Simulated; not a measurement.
# PtSe2, r2SCAN: a self-consistent calculation at fixed positions

Program: an electronic-structure code (development build), plane waves with its own PAW datasets. The cell is strained, with displaced atoms. It was generated, and needn't be a real material.

## Input

Lengths are in Å, energies in eV and positions fractional. Keys for the starting density, mixing and convergence are left out.

```yaml
crystal:
  lattice:
    - [1.912713, 3.190605, 0.003486]
    - [-2.058407, 3.274721, -0.075725]
    - [0.107682, -0.056697, 5.227519]
  atoms:
    - { symbol: Pt, position: [0.994295, 0.001071, 0.991199] }
    - { symbol: Se, position: [0.353017, 0.349312, 0.248017] }
    - { symbol: Se, position: [0.680326, 0.647127, 0.748777] }
kpoints:
  mp_grid: { grid: [5, 5, 4], shift: [0.0, 0.0, 0.0] }
magnetization:
  spin_polarized: false
scf:
  occupations: { method: fermi_dirac, width: 0.019 }
  lower_state_search: "off"
hamiltonian:
  pseudopotentials: { kind: paw }
  xc: r2scan
basis:
  ecutwfc: 500
```

## Result

- Free energy: -23494.1506 eV per cell, -7831.3835 eV per atom (its zero depends on the PAW datasets)
- Energy extrapolated to zero smearing: -23494.1500 eV per cell
- Valence electrons: 50
- k-points at the start of the run: 51
- Spin: not polarised

Electrons near each atom are the smooth valence density's integral over a sphere (radii in Å: Pt 1.40, Se 1.40). The spheres may overlap, only waves up to 11 Å⁻¹ are summed, and the values aren't ionic charges.

| Atom | Electrons |
|---|---|
| Pt 1 | 17.01 |
| Se 2 | 14.95 |
| Se 3 | 14.99 |

Long-wave Fourier components of the smooth valence density, as its integral over the cell times exp(-iG·r), in electrons:

| h k l | d, Å | Re | Im |
|---|---|---|---|
| 0 0 1 | 5.223 | 15.0 | 0.82 |
| 0 1 0 | 3.446 | -1.81 | -0.24 |
| 1 0 0 | 3.317 | -0.03 | 1.66 |
| 1 1 0 | 3.230 | 2.89 | 1.14 |
| 0 1 -1 | 2.939 | 27.8 | -0.65 |
| 1 0 1 | 2.829 | -7.64 | 2.63 |
| 0 1 1 | 2.818 | -6.59 | 0.14 |
| 1 1 -1 | 2.773 | -8.91 | 1.72 |
| 1 0 -1 | 2.772 | 27.4 | -2.20 |
| 1 1 1 | 2.722 | 28.4 | -0.71 |
| 0 0 2 | 2.612 | -10.3 | 0.64 |
| 0 1 -2 | 2.129 | 16.8 | -0.93 |
| 1 0 2 | 2.075 | 14.9 | 0.30 |
| 1 1 -2 | 2.052 | 12.6 | -1.23 |

This state isn't known to be the ground state.
